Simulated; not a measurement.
# P6Zr, HSE06: a self-consistent calculation at fixed positions

Program: an electronic-structure code (development build), plane waves with its own PAW datasets. The system is an isolated atom, molecule or cluster in a periodic box.

## Input

Lengths are in Å, energies in eV and positions fractional. Keys for the starting density, mixing and convergence are left out.

```yaml
crystal:
  lattice:
    - [15.367918, 0.0, 0.0]
    - [0.0, 15.053276, 0.0]
    - [0.0, 0.0, 15.255056]
  atoms:
    - { symbol: P, position: [0.412312674, 0.567965656, 0.63080576] }
    - { symbol: P, position: [0.55900675, 0.374143059, 0.602727309] }
    - { symbol: P, position: [0.366482862, 0.400537598, 0.458335317] }
    - { symbol: P, position: [0.633517138, 0.600075789, 0.54021206] }
    - { symbol: P, position: [0.44086465, 0.625856941, 0.396104736] }
    - { symbol: P, position: [0.588559311, 0.433557881, 0.36919424] }
    - { symbol: Zr, position: [0.500111268, 0.498865098, 0.500729072] }
kpoints:
  mp_grid: { grid: [1, 1, 1], shift: [0, 0, 0] }
magnetization:
  spin_polarized: false
scf:
  occupations: { method: fermi_dirac }
hamiltonian:
  pseudopotentials: { kind: paw }
  xc: hse06
basis:
  ecutwfc: 420
```

## Result

- Free energy: -8706.4050 eV per cell, -1243.7721 eV per atom (its zero depends on the PAW datasets)
- Valence electrons: 42
- Spin: not polarised

Electrons near each atom are the smooth valence density's integral over a sphere (radii in Å: P 1.39, Zr 1.40). The spheres may overlap, only waves up to 11 Å⁻¹ are summed, and the values aren't ionic charges.

| Atom | Electrons |
|---|---|
| P 1 | 3.85 |
| P 2 | 3.85 |
| P 3 | 3.85 |
| P 4 | 3.84 |
| P 5 | 3.83 |
| P 6 | 3.85 |
| Zr 7 | 10.10 |

Long-wave Fourier components of the smooth valence density, as its integral over the cell times exp(-iG·r), in electrons:

| h k l | d, Å | Re | Im |
|---|---|---|---|
| 1 0 0 | 15.368 | -35.1 | 0.03 |
| 0 0 1 | 15.255 | -35.0 | -0.01 |
| 0 1 0 | 15.053 | -34.8 | -0.03 |
| 1 0 1 | 10.827 | 29.1 | -0.05 |
| 1 0 -1 | 10.827 | 29.5 | -0.02 |
| 1 1 0 | 10.754 | 29.7 | 0.01 |
| 1 -1 0 | 10.754 | 29.0 | -0.06 |
| 0 1 1 | 10.715 | 29.0 | 0.06 |
| 0 1 -1 | 10.715 | 29.4 | 0.04 |
| 1 1 1 | 8.789 | -24.9 | 0.00 |
| 1 1 -1 | 8.789 | -23.3 | -0.06 |
| 1 -1 1 | 8.789 | -25.3 | 0.08 |
| 1 -1 -1 | 8.789 | -25.3 | 0.09 |
| 2 0 0 | 7.684 | 19.7 | -0.03 |

This state isn't known to be the ground state.
